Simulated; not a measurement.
# F6CdPtHg, PBE: a self-consistent calculation at fixed positions

Program: an electronic-structure code (development build), plane waves with its own PAW datasets. The cell is a crystal's, with a point defect. It was generated, and needn't be a real material.

## Input

Lengths are in Å, energies in eV and positions fractional. Keys for the starting density, mixing and convergence are left out.

```yaml
crystal:
  lattice:
    - [5.611906, -0.007721, 0.004106]
    - [-2.812639, 4.866926, 0.012524]
    - [-2.804271, 1.640912, 5.365382]
  atoms:
    - { symbol: F, position: [0.255316, 0.095235, 0.794848] }
    - { symbol: F, position: [0.917191, 0.381186, 0.775134] }
    - { symbol: F, position: [0.630316, 0.736088, 0.803591] }
    - { symbol: F, position: [0.755121, 0.912121, 0.211218] }
    - { symbol: F, position: [0.084737, 0.61035, 0.213251] }
    - { symbol: F, position: [0.361016, 0.249742, 0.205422] }
    - { symbol: Cd, position: [0.498688, 0.502418, 0.496569] }
    - { symbol: Pt, position: [0.992795, 0.997993, 0.00183] }
    - { symbol: Hg, position: [0.678883, 0.322081, 0.074234] }
kpoints:
  mp_grid: { grid: [4, 4, 4], shift: [0.0, 0.0, 0.0] }
magnetization:
  spin_polarized: false
scf:
  occupations: { method: fermi_dirac }
  lower_state_search: "off"
hamiltonian:
  pseudopotentials: { kind: paw }
  xc: pbe
basis:
  ecutwfc: 420
```

## Result

- Free energy: -39435.0233 eV per cell, -4381.6693 eV per atom (its zero depends on the PAW datasets)
- Energy extrapolated to zero smearing: -39434.9537 eV per cell
- Valence electrons: 100
- k-points at the start of the run: 36
- Spin: not polarised

Electrons near each atom are the smooth valence density's integral over a sphere (radii in Å: F 0.96, Cd 1.40, Pt 1.40, Hg 1.40). The spheres may overlap, only waves up to 11 Å⁻¹ are summed, and the values aren't ionic charges.

| Atom | Electrons |
|---|---|
| F 1 | 6.65 |
| F 2 | 6.63 |
| F 3 | 6.68 |
| F 4 | 6.69 |
| F 5 | 6.69 |
| F 6 | 6.72 |
| Cd 7 | 18.44 |
| Pt 8 | 16.96 |
| Hg 9 | 18.64 |

Long-wave Fourier components of the smooth valence density, as its integral over the cell times exp(-iG·r), in electrons:

| h k l | d, Å | Re | Im |
|---|---|---|---|
| 0 0 1 | 5.362 | 22.6 | -8.05 |
| 1 -1 -1 | 4.660 | -3.55 | -15.0 |
| 1 0 0 | 4.653 | -6.68 | 14.6 |
| 0 1 0 | 4.647 | -8.83 | -14.5 |
| 0 1 1 | 4.173 | 20.5 | -9.37 |
| 1 -1 0 | 4.161 | 23.8 | -11.0 |
| 1 0 -1 | 4.149 | 19.6 | 10.0 |
| 1 0 1 | 3.104 | 21.9 | 12.9 |
| 1 -1 -2 | 3.103 | 26.0 | -13.6 |
| 0 1 -1 | 3.090 | 23.0 | -12.1 |
| 1 -2 -1 | 2.811 | 19.8 | 4.24 |
| 2 -1 -1 | 2.806 | 19.9 | 4.38 |
| 1 1 0 | 2.804 | 18.2 | 0.14 |
| 0 1 2 | 2.691 | -14.5 | -1.24 |

This state isn't known to be the ground state.
